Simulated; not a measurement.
# Zn2Cr4S8, r2SCAN: a self-consistent calculation at fixed positions

Program: an electronic-structure code (development build), plane waves with its own PAW datasets. The cell is a known structure type with other elements put in, then strained and with its atoms displaced. It was generated, and needn't be a real material.

## Input

Lengths are in Å, energies in eV and positions fractional. Keys for the starting density, mixing and convergence are left out.

```yaml
crystal:
  lattice:
    - [0.049539, 4.939531, 5.053934]
    - [4.892368, -0.031324, 5.134796]
    - [4.757651, 4.885676, 0.103393]
  atoms:
    - { symbol: Zn, position: [0.996997, 0.030621, 0.021327] }
    - { symbol: Zn, position: [0.245369, 0.255552, 0.281638] }
    - { symbol: Cr, position: [0.601685, 0.628302, 0.6265] }
    - { symbol: Cr, position: [0.116384, 0.611346, 0.637589] }
    - { symbol: Cr, position: [0.636157, 0.637844, 0.120076] }
    - { symbol: Cr, position: [0.626247, 0.161299, 0.612848] }
    - { symbol: S, position: [0.397339, 0.376241, 0.397812] }
    - { symbol: S, position: [0.44864, 0.859624, 0.841706] }
    - { symbol: S, position: [0.368696, 0.432238, 0.813524] }
    - { symbol: S, position: [0.878557, 0.406184, 0.877078] }
    - { symbol: S, position: [0.869463, 0.368438, 0.354256] }
    - { symbol: S, position: [0.852934, 0.881779, 0.856775] }
    - { symbol: S, position: [0.381671, 0.836022, 0.385693] }
    - { symbol: S, position: [0.836794, 0.896013, 0.396968] }
kpoints:
  mp_grid: { grid: [3, 3, 3], shift: [0.0, 0.0, 0.0] }
magnetization:
  spin_polarized: false
scf:
  occupations: { method: fermi_dirac }
  lower_state_search: "off"
hamiltonian:
  pseudopotentials: { kind: paw }
  xc: r2scan
basis:
  ecutwfc: 500
```

## Result

- Free energy: -27434.1035 eV per cell, -1959.5788 eV per atom (its zero depends on the PAW datasets)
- Energy extrapolated to zero smearing: -27433.8076 eV per cell
- Valence electrons: 128
- k-points at the start of the run: 14
- Spin: not polarised

Electrons near each atom are the smooth valence density's integral over a sphere (radii in Å: Zn 1.40, Cr 1.40, S 1.32). The spheres may overlap, only waves up to 11 Å⁻¹ are summed, and the values aren't ionic charges.

| Atom | Electrons |
|---|---|
| Zn 1 | 11.56 |
| Zn 2 | 11.46 |
| Cr 3 | 13.67 |
| Cr 4 | 13.82 |
| Cr 5 | 13.80 |
| Cr 6 | 13.86 |
| S 7 | 5.62 |
| S 8 | 5.53 |
| S 9 | 5.70 |
| S 10 | 5.62 |
| S 11 | 5.57 |
| S 12 | 5.47 |
| S 13 | 5.55 |
| S 14 | 5.54 |

Long-wave Fourier components of the smooth valence density, as the integral over the cell of the density times exp(-iG·r), in electrons:

| h k l | d, Å | Re | Im |
|---|---|---|---|
| 0 1 0 | 5.778 | -11.4 | 5.57 |
| 1 1 1 | 5.726 | -12.4 | -11.5 |
| 1 0 0 | 5.652 | -9.45 | 10.3 |
| 0 0 1 | 5.568 | -11.7 | 8.60 |
| 1 1 0 | 5.040 | 0.51 | -1.70 |
| 1 0 1 | 4.928 | 5.94 | 0.94 |
| 0 1 1 | 4.797 | -1.07 | -1.07 |
| 1 2 1 | 3.542 | 17.7 | -4.49 |
| 2 1 1 | 3.532 | 18.7 | -9.82 |
| 0 1 -1 | 3.515 | 19.3 | 7.91 |
| 1 -1 0 | 3.468 | 17.9 | 7.18 |
| 1 0 -1 | 3.412 | 18.6 | 6.16 |
| 1 1 2 | 3.407 | 16.8 | -8.46 |
| 1 2 0 | 3.052 | 25.0 | 12.6 |

This state isn't known to be the ground state. Spin polarisation was switched off, and a magnetic state may lie much lower.
